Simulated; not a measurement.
# Cu2BiHo, PBE: a self-consistent calculation at fixed positions

Program: an electronic-structure code (development build), plane waves with its own PAW datasets. The cell is a known structure type with other elements put in, then strained and with its atoms displaced. It was generated, and needn't be a real material.

## Input

Lengths are in Å, energies in eV and positions fractional. Keys for the starting density, mixing and convergence are left out.

```yaml
crystal:
  lattice:
    - [-0.131853, 3.199826, 3.379211]
    - [3.402318, -0.146966, 3.394324]
    - [3.397719, 3.210339, -0.142366]
  atoms:
    - { symbol: Cu, position: [0.281329, 0.226974, 0.21965] }
    - { symbol: Cu, position: [0.793626, 0.70962, 0.783213] }
    - { symbol: Bi, position: [0.050286, 0.024116, 0.971059] }
    - { symbol: Ho, position: [0.524154, 0.466268, 0.532611] }
kpoints:
  mp_grid: { grid: [5, 5, 5], shift: [0.0, 0.0, 0.0] }
magnetization:
  spin_polarized: false
scf:
  occupations: { method: fermi_dirac }
  lower_state_search: "off"
hamiltonian:
  pseudopotentials: { kind: paw }
  xc: pbe
basis:
  ecutwfc: 420
```

## Result

- Free energy: -36964.4048 eV per cell, -9241.1012 eV per atom (its zero depends on the PAW datasets)
- Energy extrapolated to zero smearing: -36964.0656 eV per cell
- Valence electrons: 74
- k-points at the start of the run: 63
- Spin: not polarised

Electrons near each atom are the smooth valence density's integral over a sphere (radii in Å: Cu 1.40, Bi 1.40, Ho 1.40). The spheres may overlap, only waves up to 11 Å⁻¹ are summed, and the values aren't ionic charges.

| Atom | Electrons |
|---|---|
| Cu 1 | 18.53 |
| Cu 2 | 18.48 |
| Bi 3 | 12.98 |
| Ho 4 | 19.05 |

Long-wave Fourier components of the smooth valence density, as its integral over the cell times exp(-iG·r), in electrons:

| h k l | d, Å | Re | Im |
|---|---|---|---|
| 0 1 0 | 3.991 | -7.32 | -5.26 |
| 0 0 1 | 3.975 | 0.78 | 5.04 |
| 1 0 0 | 3.958 | -4.91 | -1.03 |
| 1 1 1 | 3.761 | -11.8 | -0.24 |
| 0 1 1 | 3.462 | -6.10 | -5.43 |
| 1 1 0 | 3.453 | -7.98 | -2.03 |
| 1 0 1 | 3.274 | -6.55 | 0.92 |
| 1 0 -1 | 2.493 | 42.7 | -8.22 |
| 0 1 -1 | 2.435 | 40.9 | 7.93 |
| 1 -1 0 | 2.430 | 40.2 | -16.0 |
| 1 2 1 | 2.399 | 42.1 | 2.23 |
| 1 1 2 | 2.331 | 39.5 | -5.63 |
| 2 1 1 | 2.321 | 38.9 | -13.2 |
| 1 1 -1 | 2.115 | -11.0 | -5.41 |

This state isn't known to be the ground state.
